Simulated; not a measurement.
# YB2Ru2Ni, a composed functional: a self-consistent calculation at fixed positions

Program: an electronic-structure code (development build), plane waves with its own PAW datasets. The cell is a crystal's, with a point defect. It was generated, and needn't be a real material.

## Input

Lengths are in Å, energies in eV and positions fractional. Keys for the starting density, mixing and convergence are left out.

```yaml
crystal:
  lattice:
    - [5.231612, -0.078153, -0.145163]
    - [-2.683488, 4.690113, 0.07317]
    - [-0.080196, 0.000376, 3.004796]
  atoms:
    - { symbol: "Y", position: [0.961035, 0.960489, 0.052035] }
    - { symbol: B, position: [0.340128, 0.686344, 0.955379] }
    - { symbol: B, position: [0.65674, 0.345704, 0.025564] }
    - { symbol: Ru, position: [0.487833, 0.986041, 0.525695] }
    - { symbol: Ni, position: [0.506677, 0.495531, 0.496343] }
    - { symbol: Ru, position: [0.015011, 0.505013, 0.509816] }
kpoints:
  mp_grid: { grid: [4, 4, 6], shift: [0.5, 0.0, 0.5] }
magnetization:
  spin_polarized: false
scf:
  occupations: { method: gaussian, width: 0.027 }
  lower_state_search: "off"
hamiltonian:
  pseudopotentials: { kind: paw }
  xc: { exchange: rpw86, correlation: none }
basis:
  ecutwfc: 420
```

## Result

- Free energy: -21687.3166 eV per cell, -3614.5528 eV per atom (its zero depends on the PAW datasets)
- Energy extrapolated to zero smearing: -21687.3157 eV per cell
- Valence electrons: 67
- k-points at the start of the run: 48
- Spin: not polarised

Electrons near each atom are the smooth valence density's integral over a sphere (radii in Å: Y 1.40, B 1.15, Ru 1.40, Ni 1.38). The spheres may overlap, only waves up to 11 Å⁻¹ are summed, and the values aren't ionic charges.

| Atom | Electrons |
|---|---|
| Y 1 | 9.10 |
| B 2 | 3.58 |
| B 3 | 3.13 |
| Ru 4 | 15.77 |
| Ni 5 | 18.19 |
| Ru 6 | 15.76 |

Long-wave Fourier components of the smooth valence density, as its integral over the cell times exp(-iG·r), in electrons:

| h k l | d, Å | Re | Im |
|---|---|---|---|
| 0 1 0 | 4.649 | -10.5 | 3.23 |
| 1 -1 0 | 4.613 | -4.10 | -0.41 |
| 1 0 0 | 4.498 | -10.7 | 0.34 |
| 0 0 1 | 3.001 | -25.1 | 0.35 |
| 1 -2 0 | 2.701 | -6.19 | 1.30 |
| 1 1 0 | 2.632 | 2.02 | 1.40 |
| 2 -1 0 | 2.612 | -6.15 | 4.64 |
| 1 -1 -1 | 2.572 | 7.48 | 3.80 |
| 1 0 -1 | 2.553 | 14.2 | 3.80 |
| 0 1 -1 | 2.523 | 15.6 | 0.70 |
| 0 1 1 | 2.521 | 15.1 | 0.19 |
| 1 -1 1 | 2.463 | 5.77 | -3.32 |
| 1 0 1 | 2.444 | 15.6 | -0.11 |
| 0 2 0 | 2.325 | 28.4 | 3.44 |

This state isn't known to be the ground state.
